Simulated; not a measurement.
# Pd3Ge3, a composed functional: a self-consistent calculation at fixed positions

Program: an electronic-structure code (development build), plane waves with its own PAW datasets. The cell is a known structure type with other elements put in, then strained and with its atoms displaced. It was generated, and needn't be a real material.

## Input

Lengths are in Å, energies in eV and positions fractional. Keys for the starting density, mixing and convergence are left out.

```yaml
crystal:
  lattice:
    - [2.556675, 4.608164, -0.005275]
    - [-2.777564, 4.735694, 0.048561]
    - [-0.041768, 0.019389, 4.120525]
  atoms:
    - { symbol: Pd, position: [0.379812, 0.342259, 0.963138] }
    - { symbol: Pd, position: [0.622626, 0.670366, 0.997782] }
    - { symbol: Pd, position: [0.956897, 0.034038, 0.99819] }
    - { symbol: Ge, position: [0.477554, 0.49783, 0.474165] }
    - { symbol: Ge, position: [0.529785, 0.001827, 0.550629] }
    - { symbol: Ge, position: [0.032183, 0.4938, 0.505364] }
kpoints:
  mp_grid: { grid: [4, 4, 5], shift: [0.0, 0.0, 0.5] }
magnetization:
  spin_polarized: false
scf:
  occupations: { method: fermi_dirac, width: 0.0776 }
  lower_state_search: "off"
hamiltonian:
  pseudopotentials: { kind: paw }
  xc: { exchange: r2scan, correlation: pbesol }
basis:
  ecutwfc: 500
```

## Result

- Free energy: -33904.8682 eV per cell, -5650.8114 eV per atom (its zero depends on the PAW datasets)
- Energy extrapolated to zero smearing: -33904.8340 eV per cell
- Valence electrons: 96
- k-points at the start of the run: 42
- Spin: not polarised

Electrons near each atom are the smooth valence density's integral over a sphere (radii in Å: Pd 1.40, Ge 1.40). The spheres may overlap, only waves up to 11 Å⁻¹ are summed, and the values aren't ionic charges.

| Atom | Electrons |
|---|---|
| Pd 1 | 17.73 |
| Pd 2 | 17.45 |
| Pd 3 | 17.06 |
| Ge 4 | 13.37 |
| Ge 5 | 13.15 |
| Ge 6 | 13.10 |

Long-wave Fourier components of the smooth valence density, as its integral over the cell times exp(-iG·r), in electrons:

| h k l | d, Å | Re | Im |
|---|---|---|---|
| 0 1 0 | 4.725 | -12.4 | -3.33 |
| 1 1 0 | 4.668 | -3.10 | 7.17 |
| 1 0 0 | 4.536 | -18.5 | 2.32 |
| 0 0 1 | 4.120 | 9.24 | 5.69 |
| 0 1 1 | 3.140 | 12.1 | 1.69 |
| 1 1 1 | 3.102 | 13.1 | -9.63 |
| 1 1 -1 | 3.076 | 18.9 | 0.95 |
| 0 1 -1 | 3.072 | 7.53 | -4.02 |
| 1 0 -1 | 3.069 | 2.58 | 8.30 |
| 1 0 1 | 3.031 | 4.59 | 2.04 |
| 1 2 0 | 2.744 | 22.3 | -4.28 |
| 1 -1 0 | 2.664 | 21.0 | 10.5 |
| 2 1 0 | 2.634 | 18.7 | -0.35 |
| 0 2 0 | 2.363 | 24.6 | -2.52 |

This state isn't known to be the ground state.
